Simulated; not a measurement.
# Pr2O6Al2, PBE: a self-consistent calculation at fixed positions

Program: an electronic-structure code (development build), plane waves with its own PAW datasets. The cell is strained, with displaced atoms. It was generated, and needn't be a real material.

## Input

Lengths are in Å, energies in eV and positions fractional. Keys for the starting density, mixing and convergence are left out.

```yaml
crystal:
  lattice:
    - [2.700625, 1.35113, 4.251239]
    - [-2.868307, 1.465124, 4.313899]
    - [0.01488, -2.936117, 4.32514]
  atoms:
    - { symbol: Pr, position: [0.264852, 0.226541, 0.258389] }
    - { symbol: Pr, position: [0.763698, 0.745346, 0.745315] }
    - { symbol: O, position: [0.788284, 0.703195, 0.253782] }
    - { symbol: O, position: [0.255584, 0.785803, 0.704725] }
    - { symbol: O, position: [0.695464, 0.252018, 0.794123] }
    - { symbol: O, position: [0.223058, 0.270782, 0.740907] }
    - { symbol: O, position: [0.753035, 0.214867, 0.300125] }
    - { symbol: O, position: [0.276882, 0.750083, 0.208895] }
    - { symbol: Al, position: [0.011198, 0.995499, 0.987973] }
    - { symbol: Al, position: [0.517045, 0.497565, 0.493775] }
kpoints:
  mp_grid: { grid: [4, 4, 4], shift: [0.0, 0.5, 0.5] }
magnetization:
  spin_polarized: false
scf:
  occupations: { method: fermi_dirac }
  lower_state_search: "off"
hamiltonian:
  pseudopotentials: { kind: paw }
  xc: pbe
basis:
  ecutwfc: 420
```

## Result

- Free energy: -18363.5105 eV per cell, -1836.3510 eV per atom (its zero depends on the PAW datasets)
- Energy extrapolated to zero smearing: -18363.0540 eV per cell
- Valence electrons: 68
- k-points at the start of the run: 32
- Spin: not polarised

Electrons near each atom are the smooth valence density's integral over a sphere (radii in Å: Pr 1.40, O 0.95, Al 1.40). The spheres may overlap, only waves up to 11 Å⁻¹ are summed, and the values aren't ionic charges.

| Atom | Electrons |
|---|---|
| Pr 1 | 10.51 |
| Pr 2 | 10.45 |
| O 3 | 5.88 |
| O 4 | 5.83 |
| O 5 | 5.82 |
| O 6 | 5.86 |
| O 7 | 5.80 |
| O 8 | 5.79 |
| Al 9 | 4.24 |
| Al 10 | 4.60 |

Long-wave Fourier components of the smooth valence density, as the integral over the cell of the density times exp(-iG·r), in electrons:

| h k l | d, Å | Re | Im |
|---|---|---|---|
| 0 1 0 | 4.495 | 1.06 | -0.10 |
| 1 1 1 | 4.295 | -0.43 | 0.15 |
| 1 0 0 | 4.287 | -0.65 | -0.28 |
| 0 0 1 | 4.138 | -1.43 | 0.04 |
| 1 0 1 | 3.821 | -3.31 | 0.05 |
| 0 1 1 | 3.795 | -3.15 | 0.04 |
| 1 1 0 | 3.567 | -2.93 | -0.10 |
| 1 -1 0 | 2.782 | 1.68 | -3.41 |
| 1 2 1 | 2.683 | 1.83 | 0.43 |
| 0 1 -1 | 2.614 | 0.63 | 0.43 |
| 1 1 2 | 2.612 | 2.24 | 0.43 |
| 2 1 1 | 2.601 | 1.70 | -3.09 |
| 1 0 -1 | 2.523 | 0.19 | 0.41 |
| 0 2 1 | 2.361 | -6.55 | -0.53 |

This state isn't known to be the ground state. Spin polarisation was switched off, and a magnetic state may lie much lower.
